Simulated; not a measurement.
# LaAs5, PBE: a self-consistent calculation at fixed positions

Program: an electronic-structure code (development build), plane waves with its own PAW datasets. The cell is a known structure type with other elements put in, then strained and with its atoms displaced. It was generated, and needn't be a real material.

## Input

Lengths are in Å, energies in eV and positions fractional. Keys for the starting density, mixing and convergence are left out.

```yaml
crystal:
  lattice:
    - [5.895035, -0.034108, 0.021255]
    - [-2.977056, 5.075157, 0.036237]
    - [0.017084, 0.043494, 4.730027]
  atoms:
    - { symbol: La, position: [0.987072, 0.982271, 0.966072] }
    - { symbol: As, position: [0.349156, 0.71128, 0.007808] }
    - { symbol: As, position: [0.669807, 0.366074, 0.989258] }
    - { symbol: As, position: [0.537613, 0.993449, 0.511499] }
    - { symbol: As, position: [0.498723, 0.493041, 0.491055] }
    - { symbol: As, position: [0.011613, 0.519955, 0.535855] }
kpoints:
  mp_grid: { grid: [4, 4, 4], shift: [0.0, 0.0, 0.5] }
magnetization:
  spin_polarized: false
scf:
  occupations: { method: fermi_dirac, width: 0.1148 }
  lower_state_search: "off"
hamiltonian:
  pseudopotentials: { kind: paw }
  xc: pbe
basis:
  ecutwfc: 420
```

## Result

- Free energy: -30531.6723 eV per cell, -5088.6121 eV per atom (its zero depends on the PAW datasets)
- Energy extrapolated to zero smearing: -30531.6016 eV per cell
- Valence electrons: 86
- k-points at the start of the run: 32
- Spin: not polarised

Electrons near each atom are the smooth valence density's integral over a sphere (radii in Å: La 1.40, As 1.40). The spheres may overlap, only waves up to 11 Å⁻¹ are summed, and the values aren't ionic charges.

| Atom | Electrons |
|---|---|
| La 1 | 8.12 |
| As 2 | 13.90 |
| As 3 | 13.90 |
| As 4 | 13.83 |
| As 5 | 13.80 |
| As 6 | 13.82 |

Long-wave Fourier components of the smooth valence density, as its integral over the cell times exp(-iG·r), in electrons:

| h k l | d, Å | Re | Im |
|---|---|---|---|
| 1 -1 0 | 5.119 | -17.6 | -0.19 |
| 1 0 0 | 5.067 | -18.8 | 3.38 |
| 0 1 0 | 5.057 | -17.0 | 5.29 |
| 0 0 1 | 4.729 | -5.21 | 4.70 |
| 0 1 1 | 3.487 | 6.05 | 1.46 |
| 1 0 1 | 3.485 | 2.84 | 2.72 |
| 1 -1 -1 | 3.479 | 3.32 | -1.59 |
| 1 -1 1 | 3.469 | 5.34 | -6.82 |
| 1 0 -1 | 3.431 | 5.12 | -3.86 |
| 0 1 -1 | 3.423 | 4.75 | 2.07 |
| 2 -1 0 | 2.947 | 12.1 | -1.69 |
| 1 -2 0 | 2.942 | 12.1 | 13.2 |
| 1 1 0 | 2.912 | 12.7 | -0.72 |
| 2 -2 0 | 2.559 | 19.7 | -7.75 |

This state isn't known to be the ground state.
